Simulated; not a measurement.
# Cu2Na2N2, PBE with spin-orbit coupling: a self-consistent calculation at fixed positions

Program: an electronic-structure code (development build), plane waves with its own PAW datasets. The cell is a known structure type with other elements put in, at an estimated volume. It was generated, and needn't be a real material.

## Input

Lengths are in Å, energies in eV and positions fractional. Keys for the starting density, mixing and convergence are left out.

```yaml
crystal:
  lattice:
    - [1.50520872, 2.60709505, 0.0]
    - [-1.50520872, 2.60709505, 0.0]
    - [0.0, 0.0, 9.84482527]
  atoms:
    - { symbol: Cu, position: [0.0, 0.0, 4.0e-05], spin: 1, spin_axis: [0.0, 0.0, 1.0] }
    - { symbol: Cu, position: [0.0, 0.0, 0.50004], spin: 1, spin_axis: [0.0, 0.0, 1.0] }
    - { symbol: Na, position: [0.3333, 0.3334, 0.2466] }
    - { symbol: Na, position: [0.6666, 0.6667, 0.7466] }
    - { symbol: "N", position: [0.6667, 0.6666, 0.098] }
    - { symbol: "N", position: [0.3334, 0.3333, 0.598] }
kpoints:
  mp_grid: { grid: [7, 7, 2], shift: [0.0, 0.0, 0.5] }
magnetization:
  noncollinear: true
  spin_orbit: true
scf:
  occupations: { method: fermi_dirac }
hamiltonian:
  pseudopotentials: { kind: paw_fr }
  xc: pbe
basis:
  ecutwfc: 420
```

## Result

- Free energy: -16988.3236 eV per cell, -2831.3873 eV per atom (its zero depends on the PAW datasets)
- Energy extrapolated to zero smearing: -16988.2665 eV per cell
- Valence electrons: 66
- k-points at the start of the run: 49
- Spin: spinor wavefunctions, with every site's spin moment under 0.01 μB

Electrons near each atom are the smooth valence density's integral over a sphere (radii in Å: Cu 1.40, Na 1.40, N 1.02). The spheres may overlap, only waves up to 11 Å⁻¹ are summed, and the values aren't ionic charges.

| Atom | Electrons |
|---|---|
| Cu 1 | 18.87 |
| Cu 2 | 18.87 |
| Na 3 | 8.61 |
| Na 4 | 8.61 |
| N 5 | 4.72 |
| N 6 | 4.72 |

Long-wave Fourier components of the smooth valence density, as its integral over the cell times exp(-iG·r), in electrons:

| h k l | d, Å | Re | Im |
|---|---|---|---|
| 0 0 2 | 4.922 | 21.3 | -9.10 |
| 1 0 0 | 2.607 | 17.7 | 0.00 |
| 0 1 0 | 2.607 | 17.7 | 0.00 |
| 1 1 0 | 2.607 | 17.7 | 0.00 |
| 1 0 1 | 2.520 | -7.76 | 3.79 |
| 1 0 -1 | 2.520 | 7.76 | 3.80 |
| 0 1 1 | 2.520 | -7.76 | 3.80 |
| 0 1 -1 | 2.520 | 7.76 | 3.79 |
| 1 1 1 | 2.520 | 7.76 | -3.80 |
| 1 1 -1 | 2.520 | -7.76 | -3.80 |
| 0 0 4 | 2.461 | 33.9 | -2.21 |
| 1 0 2 | 2.304 | 30.2 | 2.61 |
| 1 0 -2 | 2.304 | 30.2 | -2.60 |
| 0 1 2 | 2.304 | 30.2 | 2.60 |

This state isn't known to be the ground state.
